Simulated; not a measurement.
# Zn2Th4, r2SCAN: a self-consistent calculation at fixed positions

Program: an electronic-structure code (development build), plane waves with its own PAW datasets. The cell is strained, with displaced atoms. It was generated, and needn't be a real material.

## Input

Lengths are in Å, energies in eV and positions fractional. Keys for the starting density, mixing and convergence are left out.

```yaml
crystal:
  lattice:
    - [0.014816, 0.027516, 5.645853]
    - [3.671719, -3.730734, 2.814381]
    - [3.744087, 3.817917, -2.794443]
  atoms:
    - { symbol: Zn, position: [0.259047, 0.993563, 0.994581] }
    - { symbol: Zn, position: [0.760749, 0.957233, 0.001328] }
    - { symbol: Th, position: [0.629785, 0.541105, 0.837949] }
    - { symbol: Th, position: [0.155042, 0.219312, 0.471987] }
    - { symbol: Th, position: [0.387686, 0.486997, 0.229608] }
    - { symbol: Th, position: [0.817912, 0.834133, 0.492113] }
kpoints:
  mp_grid: { grid: [4, 4, 4], shift: [0.0, 0.5, 0.5] }
magnetization:
  spin_polarized: false
scf:
  occupations: { method: fermi_dirac }
  lower_state_search: "off"
hamiltonian:
  pseudopotentials: { kind: paw }
  xc: r2scan
basis:
  ecutwfc: 500
```

## Result

- Free energy: -59629.7481 eV per cell, -9938.2913 eV per atom (its zero depends on the PAW datasets)
- Energy extrapolated to zero smearing: -59629.6447 eV per cell
- Valence electrons: 72
- k-points at the start of the run: 32
- Spin: not polarised

Electrons near each atom are the smooth valence density's integral over a sphere (radii in Å: Zn 1.40, Th 1.40). The spheres may overlap, only waves up to 11 Å⁻¹ are summed, and the values aren't ionic charges.

| Atom | Electrons |
|---|---|
| Zn 1 | 11.46 |
| Zn 2 | 11.47 |
| Th 3 | 8.63 |
| Th 4 | 8.62 |
| Th 5 | 8.64 |
| Th 6 | 8.65 |

Long-wave Fourier components of the smooth valence density, as the integral over the cell of the density times exp(-iG·r), in electrons:

| h k l | d, Å | Re | Im |
|---|---|---|---|
| 0 0 1 | 5.361 | 10.3 | -2.74 |
| 0 1 0 | 5.238 | 10.5 | 3.73 |
| 1 0 0 | 4.548 | -3.26 | 1.16 |
| 1 1 -1 | 4.506 | -0.89 | -2.68 |
| 1 1 0 | 4.503 | -2.92 | -0.67 |
| 1 0 -1 | 4.481 | -0.74 | 1.09 |
| 0 1 -1 | 3.787 | 13.6 | 3.34 |
| 0 1 1 | 3.707 | 8.92 | 5.05 |
| 1 0 1 | 2.930 | -9.38 | 0.90 |
| 1 1 -2 | 2.901 | -13.8 | -0.45 |
| 1 1 1 | 2.899 | 8.88 | -2.32 |
| 1 -1 0 | 2.883 | 14.1 | 1.45 |
| 1 0 -2 | 2.877 | 8.18 | 2.14 |
| 1 2 -1 | 2.868 | 6.52 | -3.21 |

This state isn't known to be the ground state.
